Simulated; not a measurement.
# CdO3, PBE: a self-consistent calculation at fixed positions

Program: an electronic-structure code (development build), plane waves with its own PAW datasets. The cell is a crystal's, with a point defect. It was generated, and needn't be a real material.

## Input

Lengths are in Å, energies in eV and positions fractional. Keys for the starting density, mixing and convergence are left out.

```yaml
crystal:
  lattice:
    - [3.726507, -0.028443, -0.002531]
    - [-0.028443, 3.761466, -0.021552]
    - [-0.002531, -0.021552, 3.749648]
  atoms:
    - { symbol: Cd, position: [0.013398, 0.989315, 0.985385] }
    - { symbol: O, position: [0.053139, 0.961211, 0.460745] }
    - { symbol: O, position: [0.476258, 0.959734, 0.030343] }
    - { symbol: O, position: [0.007778, 0.490939, 0.960303] }
kpoints:
  mp_grid: { grid: [5, 5, 5], shift: [0.5, 0.0, 0.0] }
magnetization:
  spin_polarized: false
scf:
  occupations: { method: fermi_dirac }
hamiltonian:
  pseudopotentials: { kind: paw }
  xc: pbe
basis:
  ecutwfc: 420
```

## Result

- Free energy: -9942.9138 eV per cell, -2485.7284 eV per atom (its zero depends on the PAW datasets)
- Energy extrapolated to zero smearing: -9942.8279 eV per cell
- Valence electrons: 38
- k-points at the start of the run: 63
- Spin: not polarised

Electrons near each atom are the smooth valence density's integral over a sphere (radii in Å: Cd 1.40, O 0.95). The spheres may overlap, only waves up to 11 Å⁻¹ are summed, and the values aren't ionic charges.

| Atom | Electrons |
|---|---|
| Cd 1 | 20.67 |
| O 2 | 5.60 |
| O 3 | 5.65 |
| O 4 | 5.59 |

Long-wave Fourier components of the smooth valence density, as its integral over the cell times exp(-iG·r), in electrons:

| h k l | d, Å | Re | Im |
|---|---|---|---|
| 0 1 0 | 3.761 | 19.5 | 3.16 |
| 0 0 1 | 3.749 | 19.7 | 0.45 |
| 1 0 0 | 3.726 | 19.5 | -3.84 |
| 0 1 -1 | 2.671 | 7.81 | 2.20 |
| 1 -1 0 | 2.667 | 7.37 | -3.17 |
| 1 0 -1 | 2.645 | 8.56 | -2.42 |
| 1 0 1 | 2.641 | 7.99 | 1.43 |
| 0 1 1 | 2.640 | 8.56 | -0.95 |
| 1 1 0 | 2.627 | 8.32 | -2.16 |
| 1 -1 1 | 2.181 | 0.61 | 0.96 |
| 1 -1 -1 | 2.166 | 1.24 | 0.84 |
| 1 1 -1 | 2.161 | 1.04 | -1.06 |
| 1 1 1 | 2.142 | 0.47 | -1.27 |
| 0 2 0 | 1.881 | 15.9 | 4.00 |

This state isn't known to be the ground state.
